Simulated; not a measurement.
# CaAu, a composed functional: a self-consistent calculation at fixed positions

Program: an electronic-structure code (development build), plane waves with its own PAW datasets. The cell is a known structure type with other elements put in, at an estimated volume. It was generated, and needn't be a real material.

## Input

Lengths are in Å, energies in eV and positions fractional. Keys for the starting density, mixing and convergence are left out.

```yaml
crystal:
  lattice:
    - [3.4831, 0.0, 0.0]
    - [0.0, 3.4831, 0.0]
    - [0.0, 0.0, 3.4831]
  atoms:
    - { symbol: Ca, position: [0.5, 0.5, 0.5] }
    - { symbol: Au, position: [0.0, 0.0, 0.0] }
kpoints:
  mp_grid: { grid: [3, 3, 3], shift: [0, 0, 0] }
magnetization:
  spin_polarized: false
scf:
  occupations: { method: fermi_dirac }
hamiltonian:
  pseudopotentials: { kind: paw }
  xc: { exchange: pbesol, correlation: pbesol, exx: { coeff: 0.305 } }
basis:
  ecutwfc: 420
```

## Result

The hybrid ran on the mesh above. Its free energy and density were then corrected to a 5×5×5 mesh, by adding the change that a PBEsol run showed between the two meshes.

- Free energy: -14859.4222 eV per cell, -7429.7111 eV per atom (its zero depends on the PAW datasets)
- Valence electrons: 29
- k-points at the start of the run: 4
- Spin: not polarised

Electrons near each atom are the smooth valence density's integral over a sphere (radii in Å: Ca 1.40, Au 1.40). The spheres may overlap, only waves up to 11 Å⁻¹ are summed, and the values aren't ionic charges.

| Atom | Electrons |
|---|---|
| Ca 1 | 8.55 |
| Au 2 | 17.95 |

Long-wave Fourier components of the smooth valence density, as the integral over the cell of the density times exp(-iG·r), in electrons:

| h k l | d, Å | Re | Im |
|---|---|---|---|
| 0 0 1 | 3.483 | 6.96 | 0.00 |
| 0 1 0 | 3.483 | 6.96 | 0.00 |
| 1 0 0 | 3.483 | 6.96 | 0.00 |
| 0 1 1 | 2.463 | 14.2 | 0.00 |
| 0 1 -1 | 2.463 | 14.2 | 0.00 |
| 1 0 1 | 2.463 | 14.2 | 0.00 |
| 1 0 -1 | 2.463 | 14.2 | 0.00 |
| 1 1 0 | 2.463 | 14.2 | 0.00 |
| 1 -1 0 | 2.463 | 14.2 | 0.00 |
| 1 1 1 | 2.011 | 3.44 | 0.00 |
| 1 1 -1 | 2.011 | 3.44 | 0.00 |
| 1 -1 1 | 2.011 | 3.44 | 0.00 |
| 1 -1 -1 | 2.011 | 3.44 | 0.00 |
| 0 0 2 | 1.742 | 8.21 | 0.00 |

This state isn't known to be the ground state.
